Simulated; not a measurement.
# Co6Mo2, PBE: a self-consistent calculation at fixed positions

Program: an electronic-structure code (development build), plane waves with its own PAW datasets. The cell is a known structure type with other elements put in, at an estimated volume. It was generated, and needn't be a real material.

## Input

Lengths are in Å, energies in eV and positions fractional. Keys for the starting density, mixing and convergence are left out.

```yaml
crystal:
  lattice:
    - [2.559403, 4.433014, 0.0]
    - [-2.559403, 4.433014, 0.0]
    - [0.0, 0.0, 4.090753]
  atoms:
    - { symbol: Co, position: [0.833, 0.833, 0.25] }
    - { symbol: Co, position: [0.167, 0.666, 0.75] }
    - { symbol: Co, position: [0.334, 0.833, 0.25] }
    - { symbol: Co, position: [0.167, 0.167, 0.75] }
    - { symbol: Co, position: [0.833, 0.334, 0.25] }
    - { symbol: Co, position: [0.666, 0.167, 0.75] }
    - { symbol: Mo, position: [0.3333, 0.3334, 0.25] }
    - { symbol: Mo, position: [0.6666, 0.6667, 0.75] }
kpoints:
  mp_grid: { grid: [4, 4, 5], shift: [0.0, 0.0, 0.0] }
magnetization:
  spin_polarized: false
scf:
  occupations: { method: fermi_dirac }
  lower_state_search: "off"
hamiltonian:
  pseudopotentials: { kind: paw }
  xc: pbe
basis:
  ecutwfc: 420
```

## Result

- Free energy: -40669.4507 eV per cell, -5083.6813 eV per atom (its zero depends on the PAW datasets)
- Energy extrapolated to zero smearing: -40669.3116 eV per cell
- Valence electrons: 130
- k-points at the start of the run: 21
- Spin: not polarised

Electrons near each atom are the smooth valence density's integral over a sphere (radii in Å: Co 1.39, Mo 1.40). The spheres may overlap, only waves up to 11 Å⁻¹ are summed, and the values aren't ionic charges.

| Atom | Electrons |
|---|---|
| Co 1 | 17.19 |
| Co 2 | 17.19 |
| Co 3 | 17.19 |
| Co 4 | 17.19 |
| Co 5 | 17.19 |
| Co 6 | 17.19 |
| Mo 7 | 13.03 |
| Mo 8 | 13.03 |

Long-wave Fourier components of the smooth valence density, as its integral over the cell times exp(-iG·r), in electrons:

| h k l | d, Å | Re | Im |
|---|---|---|---|
| 0 1 0 | 4.433 | 4.01 | 0.00 |
| 1 0 0 | 4.433 | 4.01 | 0.00 |
| 1 1 0 | 4.433 | 4.01 | 0.00 |
| 0 1 1 | 3.006 | 8.66 | 0.00 |
| 0 1 -1 | 3.006 | -8.66 | 0.00 |
| 1 0 1 | 3.006 | 8.66 | 0.00 |
| 1 0 -1 | 3.006 | -8.66 | 0.00 |
| 1 1 1 | 3.006 | -8.65 | 0.00 |
| 1 1 -1 | 3.006 | 8.65 | 0.00 |
| 1 -1 0 | 2.559 | -10.2 | 0.01 |
| 1 2 0 | 2.559 | -10.2 | 0.00 |
| 2 1 0 | 2.559 | -10.2 | 0.00 |
| 0 2 0 | 2.216 | -36.3 | 0.00 |
| 2 0 0 | 2.216 | -36.3 | 0.00 |

This state isn't known to be the ground state.
